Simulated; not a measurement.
# Pd2USi2, PBE: a self-consistent calculation at fixed positions

Program: an electronic-structure code (development build), plane waves with its own PAW datasets. The cell matches entry 1538715 of the Crystallography Open Database, at 1.005 times its volume per atom.

## Input

Lengths are in Å, energies in eV and positions fractional. Keys for the starting density, mixing and convergence are left out.

```yaml
crystal:
  lattice:
    - [0.0, 4.096341, 0.0]
    - [4.096341, 0.0, 0.0]
    - [2.048171, 2.048171, -5.034523]
  atoms:
    - { symbol: Pd, position: [0.75, 0.25, 0.5] }
    - { symbol: Pd, position: [0.25, 0.75, 0.5] }
    - { symbol: U, position: [0.0, 0.0, 0.0] }
    - { symbol: Si, position: [0.375, 0.375, 0.25] }
    - { symbol: Si, position: [0.625, 0.625, 0.75] }
kpoints:
  mp_grid: { grid: [5, 5, 4], shift: [0.0, 0.0, 0.0] }
magnetization:
  spin_polarized: false
scf:
  occupations: { method: fermi_dirac }
  lower_state_search: "off"
hamiltonian:
  pseudopotentials: { kind: paw }
  xc: pbe
basis:
  ecutwfc: 420
```

## Result

- Free energy: -29310.6241 eV per cell, -5862.1248 eV per atom (its zero depends on the PAW datasets)
- Energy extrapolated to zero smearing: -29310.4605 eV per cell
- Valence electrons: 58
- k-points at the start of the run: 33
- Spin: not polarised

Electrons near each atom are the smooth valence density's integral over a sphere (radii in Å: Pd 1.40, U 1.40, Si 1.40). The spheres may overlap, only waves up to 11 Å⁻¹ are summed, and the values aren't ionic charges.

| Atom | Electrons |
|---|---|
| Pd 1 | 17.69 |
| Pd 2 | 17.69 |
| U 3 | 10.76 |
| Si 4 | 3.80 |
| Si 5 | 3.80 |

Long-wave Fourier components of the smooth valence density, as the integral over the cell of the density times exp(-iG·r), in electrons:

| h k l | d, Å | Re | Im |
|---|---|---|---|
| 0 0 1 | 5.035 | -20.7 | 0.00 |
| 0 1 0 | 3.794 | 4.91 | 0.00 |
| 0 1 1 | 3.794 | 4.91 | 0.00 |
| 1 0 0 | 3.794 | 4.91 | 0.00 |
| 1 0 1 | 3.794 | 4.91 | 0.00 |
| 1 1 1 | 2.897 | -15.7 | 0.00 |
| 1 -1 0 | 2.897 | -15.7 | 0.00 |
| 0 1 2 | 2.596 | 5.01 | 0.00 |
| 0 1 -1 | 2.596 | 5.01 | 0.00 |
| 1 0 2 | 2.596 | 5.01 | 0.00 |
| 1 0 -1 | 2.596 | 5.01 | 0.00 |
| 0 0 2 | 2.517 | 22.4 | 0.00 |
| 1 1 0 | 2.511 | 23.5 | 0.00 |
| 1 1 2 | 2.511 | 23.5 | 0.00 |

This state isn't known to be the ground state.
